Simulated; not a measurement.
# CeTe3V, PBE: a self-consistent calculation at fixed positions

Program: an electronic-structure code (development build), plane waves with its own PAW datasets. The cell is a slab in vacuum. It was generated, and needn't be a real material.

## Input

Lengths are in Å, energies in eV and positions fractional. Keys for the starting density, mixing and convergence are left out.

```yaml
crystal:
  lattice:
    - [7.066286, 0.0, 0.0]
    - [0.011724, 4.955069, 0.0]
    - [0.0, 0.0, 19.22106337]
  atoms:
    - { symbol: Ce, position: [0.390701, 0.039752, 0.55185124], spin: 1.0 }
    - { symbol: Te, position: [0.111421, 0.499598, 0.44222319], spin: 0.0 }
    - { symbol: Te, position: [0.887943, 0.952441, 0.55777681], spin: 0.0 }
    - { symbol: Te, position: [0.621112, 0.512249, 0.45141169], spin: 0.0 }
    - { symbol: V, position: [0.858111, 0.494258, 0.55386084], spin: 2.0 }
kpoints:
  mp_grid: { grid: [3, 4, 1], shift: [0.0, 0.0, 0.0] }
magnetization:
  spin_polarized: true
scf:
  occupations: { method: methfessel_paxton, width: 0.2106 }
hamiltonian:
  pseudopotentials: { kind: paw }
  xc: pbe
efield:
  axis: 3
  dipole_correction: true
basis:
  ecutwfc: 420
```

## Result

- Free energy: -30427.2858 eV per cell, -6085.4572 eV per atom (its zero depends on the PAW datasets)
- Energy extrapolated to zero smearing: -30427.2869 eV per cell
- Valence electrons: 73
- k-points at the start of the run: 7
- Spin: collinear
- Total spin moment of the cell: about 3.6 μB

Electrons near each atom are the smooth valence density's integral over a sphere (radii in Å: Ce 1.40, Te 1.40, V 1.40). The spheres may overlap, only waves up to 11 Å⁻¹ are summed, and the values aren't ionic charges. The spin moments are the program's own, from other spheres that don't overlap.

| Atom | Electrons | Spin moment, μB |
|---|---|---|
| Ce 1 | 9.22 | 1.42 |
| Te 2 | 13.98 | -0.08 |
| Te 3 | 14.31 | -0.07 |
| Te 4 | 14.06 | -0.05 |
| V 5 | 12.28 | 1.70 |

Long-wave Fourier components of the smooth valence density, as its integral over the cell times exp(-iG·r), in electrons:

| h k l | d, Å | Re | Im |
|---|---|---|---|
| 0 0 1 | 19.221 | -67.6 | 3.14 |
| 0 0 2 | 9.611 | 53.0 | -5.43 |
| 1 0 0 | 7.066 | 11.6 | 13.1 |
| 1 0 1 | 6.632 | -15.3 | -8.99 |
| 1 0 -1 | 6.632 | -5.67 | -15.5 |
| 0 0 3 | 6.407 | -33.0 | 6.42 |
| 1 0 2 | 5.693 | 16.0 | 3.97 |
| 1 0 -2 | 5.693 | -1.07 | 16.0 |
| 0 1 0 | 4.955 | -16.4 | 2.42 |
| 0 0 4 | 4.805 | 12.0 | -6.16 |
| 0 1 1 | 4.798 | 15.1 | 9.21 |
| 0 1 -1 | 4.798 | 15.8 | -13.6 |
| 1 0 3 | 4.746 | -14.0 | 1.15 |
| 1 0 -3 | 4.746 | 7.19 | -14.7 |

This state isn't known to be the ground state. An open f shell has many self-consistent states, and a run often ends in a higher one.
